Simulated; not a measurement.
# PbTe, a composed functional: a self-consistent calculation at fixed positions

Program: an electronic-structure code (development build), plane waves with its own PAW datasets. The cell matches entry 9011358 of the Crystallography Open Database, at 1.045 times its volume per atom.

## Input

Lengths are in Å, energies in eV and positions fractional. Keys for the starting density, mixing and convergence are left out.

```yaml
crystal:
  lattice:
    - [0.0, 3.27518119, 3.27518119]
    - [3.27518119, 0.0, 3.27518119]
    - [3.27518119, 3.27518119, 0.0]
  atoms:
    - { symbol: Pb, position: [0.0, 0.0, 0.0] }
    - { symbol: Te, position: [0.5, 0.5, 0.5] }
kpoints:
  mp_grid: { grid: [5, 5, 5], shift: [0.0, 0.0, 0.0] }
magnetization:
  spin_polarized: false
scf:
  occupations: { method: fermi_dirac, width: 0.0278 }
  lower_state_search: "off"
hamiltonian:
  pseudopotentials: { kind: paw }
  xc:
    exchange: { pbe: { weight: 1.0, kappa: 1.184, mu: 0.2433 } }
    correlation: lyp
basis:
  ecutwfc: 420
```

## Result

- Free energy: -18947.4081 eV per cell, -9473.7040 eV per atom (its zero depends on the PAW datasets)
- Energy extrapolated to zero smearing: -18947.4081 eV per cell
- Valence electrons: 30
- k-points at the start of the run: 10
- Spin: not polarised

Electrons near each atom are the smooth valence density's integral over a sphere (radii in Å: Pb 1.40, Te 1.40). The spheres may overlap, only waves up to 11 Å⁻¹ are summed, and the values aren't ionic charges.

| Atom | Electrons |
|---|---|
| Pb 1 | 11.88 |
| Te 2 | 14.14 |

Long-wave Fourier components of the smooth valence density, as its integral over the cell times exp(-iG·r), in electrons:

| h k l | d, Å | Re | Im |
|---|---|---|---|
| 0 0 1 | 3.782 | -2.14 | 0.00 |
| 0 1 0 | 3.782 | -2.14 | 0.00 |
| 1 0 0 | 3.782 | -2.14 | 0.00 |
| 1 1 1 | 3.782 | -2.14 | 0.00 |
| 0 1 1 | 3.275 | 18.2 | 0.00 |
| 1 0 1 | 3.275 | 18.2 | 0.00 |
| 1 1 0 | 3.275 | 18.2 | 0.00 |
| 0 1 -1 | 2.316 | 12.6 | 0.00 |
| 1 0 -1 | 2.316 | 12.6 | 0.00 |
| 1 1 2 | 2.316 | 12.6 | 0.00 |
| 1 2 1 | 2.316 | 12.6 | 0.00 |
| 1 -1 0 | 2.316 | 12.6 | 0.00 |
| 2 1 1 | 2.316 | 12.6 | 0.00 |
| 0 1 2 | 1.975 | -1.64 | 0.00 |

This state isn't known to be the ground state.
